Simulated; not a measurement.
# VSi2, revPBE: a self-consistent calculation at fixed positions

Program: an electronic-structure code (development build), plane waves with its own PAW datasets. The system is an isolated atom, molecule or cluster in a periodic box.

## Input

Lengths are in Å, energies in eV and positions fractional. Keys for the starting density, mixing and convergence are left out.

```yaml
crystal:
  lattice:
    - [11.015683, 0.0, 0.0]
    - [0.0, 11.015683, 0.0]
    - [0.0, 0.0, 11.015683]
  atoms:
    - { symbol: V, position: [0.5, 0.5, 0.5], spin: 2 }
    - { symbol: Si, position: [0.609617126, 0.658868954, 0.380485403] }
    - { symbol: Si, position: [0.609617126, 0.341131046, 0.380485403] }
kpoints:
  mp_grid: { grid: [1, 1, 1], shift: [0.0, 0.0, 0.0] }
magnetization:
  spin_polarized: true
scf:
  occupations: { method: fermi_dirac, width: 0.0778 }
hamiltonian:
  pseudopotentials: { kind: paw }
  xc: revpbe
basis:
  ecutwfc: 420
```

## Result

- Free energy: -4183.3327 eV per cell, -1394.4442 eV per atom (its zero depends on the PAW datasets)
- Energy extrapolated to zero smearing: -4183.2863 eV per cell
- Valence electrons: 21
- k-points at the start of the run: 1 (the crystal's symmetry wasn't imposed)
- Spin: collinear
- Total spin moment of the cell: about 3.0 μB

Electrons near each atom are the smooth valence density's integral over a sphere (radii in Å: V 1.40, Si 1.40). The spheres may overlap, only waves up to 11 Å⁻¹ are summed, and the values aren't ionic charges. The spin moments are the program's own, from other spheres that don't overlap.

| Atom | Electrons | Spin moment, μB |
|---|---|---|
| V 1 | 11.82 | 2.42 |
| Si 2 | 2.74 | -0.02 |
| Si 3 | 2.74 | -0.02 |

Long-wave Fourier components of the smooth valence density, as its integral over the cell times exp(-iG·r), in electrons:

| h k l | d, Å | Re | Im |
|---|---|---|---|
| 0 0 1 | 11.016 | -17.7 | -5.17 |
| 0 1 0 | 11.016 | -16.3 | 0.00 |
| 1 0 0 | 11.016 | -18.0 | 4.81 |
| 0 1 1 | 7.789 | 14.5 | 2.61 |
| 0 1 -1 | 7.789 | 14.5 | -2.57 |
| 1 0 1 | 7.789 | 18.4 | 0.42 |
| 1 0 -1 | 7.789 | 12.8 | -6.82 |
| 1 1 0 | 7.789 | 14.6 | -2.43 |
| 1 -1 0 | 7.789 | 14.7 | -2.39 |
| 1 1 1 | 6.360 | -14.6 | -0.21 |
| 1 1 -1 | 6.360 | -12.0 | 3.50 |
| 1 -1 1 | 6.360 | -14.6 | -0.21 |
| 1 -1 -1 | 6.360 | -12.0 | 3.50 |
| 0 0 2 | 5.508 | 11.5 | 5.59 |

This state isn't known to be the ground state.
